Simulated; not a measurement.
# HfPr, PBE: a self-consistent calculation at fixed positions

Program: an electronic-structure code (development build), plane waves with its own PAW datasets. The cell is a known structure type with other elements put in, then strained and with its atoms displaced. It was generated, and needn't be a real material.

## Input

Lengths are in Å, energies in eV and positions fractional. Keys for the starting density, mixing and convergence are left out.

```yaml
crystal:
  lattice:
    - [3.560576, -0.075049, 0.072928]
    - [-0.075049, 3.559832, 0.08024]
    - [0.075443, 0.083007, 3.955838]
  atoms:
    - { symbol: Hf, position: [0.996037, 0.994788, 0.030652] }
    - { symbol: Pr, position: [0.447071, 0.442994, 0.483948] }
kpoints:
  mp_grid: { grid: [5, 5, 5], shift: [0.5, 0.0, 0.5] }
magnetization:
  spin_polarized: false
scf:
  occupations: { method: fermi_dirac }
  lower_state_search: "off"
hamiltonian:
  pseudopotentials: { kind: paw }
  xc: pbe
basis:
  ecutwfc: 420
```

## Result

- Free energy: -22654.8824 eV per cell, -11327.4412 eV per atom (its zero depends on the PAW datasets)
- Energy extrapolated to zero smearing: -22654.7093 eV per cell
- Valence electrons: 39
- k-points at the start of the run: 63
- Spin: not polarised

Electrons near each atom are the smooth valence density's integral over a sphere (radii in Å: Hf 1.40, Pr 1.40). The spheres may overlap, only waves up to 11 Å⁻¹ are summed, and the values aren't ionic charges.

| Atom | Electrons |
|---|---|
| Hf 1 | 24.01 |
| Pr 2 | 10.68 |

Long-wave Fourier components of the smooth valence density, as its integral over the cell times exp(-iG·r), in electrons:

| h k l | d, Å | Re | Im |
|---|---|---|---|
| 0 0 1 | 3.950 | 12.1 | -4.68 |
| 1 0 0 | 3.556 | 12.6 | -1.81 |
| 0 1 0 | 3.555 | 12.7 | -1.82 |
| 0 1 1 | 2.703 | 20.1 | -0.48 |
| 1 0 1 | 2.699 | 20.1 | -0.71 |
| 1 0 -1 | 2.591 | 19.4 | 4.37 |
| 0 1 -1 | 2.586 | 19.3 | 4.58 |
| 1 -1 0 | 2.571 | 19.8 | -0.23 |
| 1 1 0 | 2.461 | 17.9 | 3.38 |
| 1 -1 -1 | 2.157 | 10.0 | 2.78 |
| 1 -1 1 | 2.152 | 9.95 | -2.82 |
| 1 1 1 | 2.147 | 10.9 | -3.83 |
| 1 1 -1 | 2.035 | 9.89 | 1.63 |
| 0 0 2 | 1.975 | 13.3 | -4.00 |

This state isn't known to be the ground state.
